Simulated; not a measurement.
# Zr2Be2Ge6, a composed functional: a self-consistent calculation at fixed positions

Program: an electronic-structure code (development build), plane waves with its own PAW datasets. The cell is a known structure type with other elements put in, then strained and with its atoms displaced. It was generated, and needn't be a real material.

## Input

Lengths are in Å, energies in eV and positions fractional. Keys for the starting density, mixing and convergence are left out.

```yaml
crystal:
  lattice:
    - [2.842984, 5.007966, -0.071965]
    - [-2.842373, 5.007613, -0.013044]
    - [-0.054722, -0.045582, 5.442003]
  atoms:
    - { symbol: Zr, position: [0.336614, 0.334167, 0.746202] }
    - { symbol: Zr, position: [0.670846, 0.66173, 0.253548] }
    - { symbol: Be, position: [0.999589, 0.988351, 0.001988] }
    - { symbol: Be, position: [0.004579, 0.004959, 0.494853] }
    - { symbol: Ge, position: [0.175681, 0.199675, 0.250454] }
    - { symbol: Ge, position: [0.798507, 0.397952, 0.751042] }
    - { symbol: Ge, position: [0.602021, 0.200615, 0.243747] }
    - { symbol: Ge, position: [0.806303, 0.81232, 0.74568] }
    - { symbol: Ge, position: [0.195801, 0.606932, 0.246011] }
    - { symbol: Ge, position: [0.398178, 0.797809, 0.753664] }
kpoints:
  mp_grid: { grid: [4, 4, 4], shift: [0.0, 0.0, 0.5] }
magnetization:
  spin_polarized: false
scf:
  occupations: { method: cold, width: 0.0277 }
  lower_state_search: "off"
hamiltonian:
  pseudopotentials: { kind: paw }
  xc: { exchange: { slater: 0.42, rpw86: 0.58 }, correlation: lyp }
basis:
  ecutwfc: 420
```

## Result

- Free energy: -34049.5232 eV per cell, -3404.9523 eV per atom (its zero depends on the PAW datasets)
- Energy extrapolated to zero smearing: -34049.5233 eV per cell
- Valence electrons: 112
- k-points at the start of the run: 32
- Spin: not polarised

Electrons near each atom are the smooth valence density's integral over a sphere (radii in Å: Zr 1.40, Be 1.31, Ge 1.40). The spheres may overlap, only waves up to 11 Å⁻¹ are summed, and the values aren't ionic charges.

| Atom | Electrons |
|---|---|
| Zr 1 | 10.04 |
| Zr 2 | 10.06 |
| Be 3 | 2.05 |
| Be 4 | 2.02 |
| Ge 5 | 13.32 |
| Ge 6 | 13.36 |
| Ge 7 | 13.33 |
| Ge 8 | 13.32 |
| Ge 9 | 13.36 |
| Ge 10 | 13.36 |

Long-wave Fourier components of the smooth valence density, as its integral over the cell times exp(-iG·r), in electrons:

| h k l | d, Å | Re | Im |
|---|---|---|---|
| 0 0 1 | 5.441 | 0.35 | -0.06 |
| 1 1 0 | 5.007 | -7.76 | -0.16 |
| 0 1 0 | 4.944 | -10.1 | -0.05 |
| 1 0 0 | 4.943 | -8.41 | 0.87 |
| 1 1 -1 | 3.716 | -12.3 | 0.34 |
| 1 0 -1 | 3.707 | 14.3 | 1.57 |
| 0 1 1 | 3.676 | -15.2 | 0.41 |
| 1 1 1 | 3.654 | 13.8 | 0.26 |
| 0 1 -1 | 3.642 | 15.1 | -0.76 |
| 1 0 1 | 3.612 | -15.0 | -2.13 |
| 1 2 0 | 2.879 | -1.88 | 0.77 |
| 2 1 0 | 2.878 | -2.12 | -1.41 |
| 1 -1 0 | 2.842 | -0.35 | 0.87 |
| 0 0 2 | 2.720 | -64.4 | -1.08 |

This state isn't known to be the ground state.
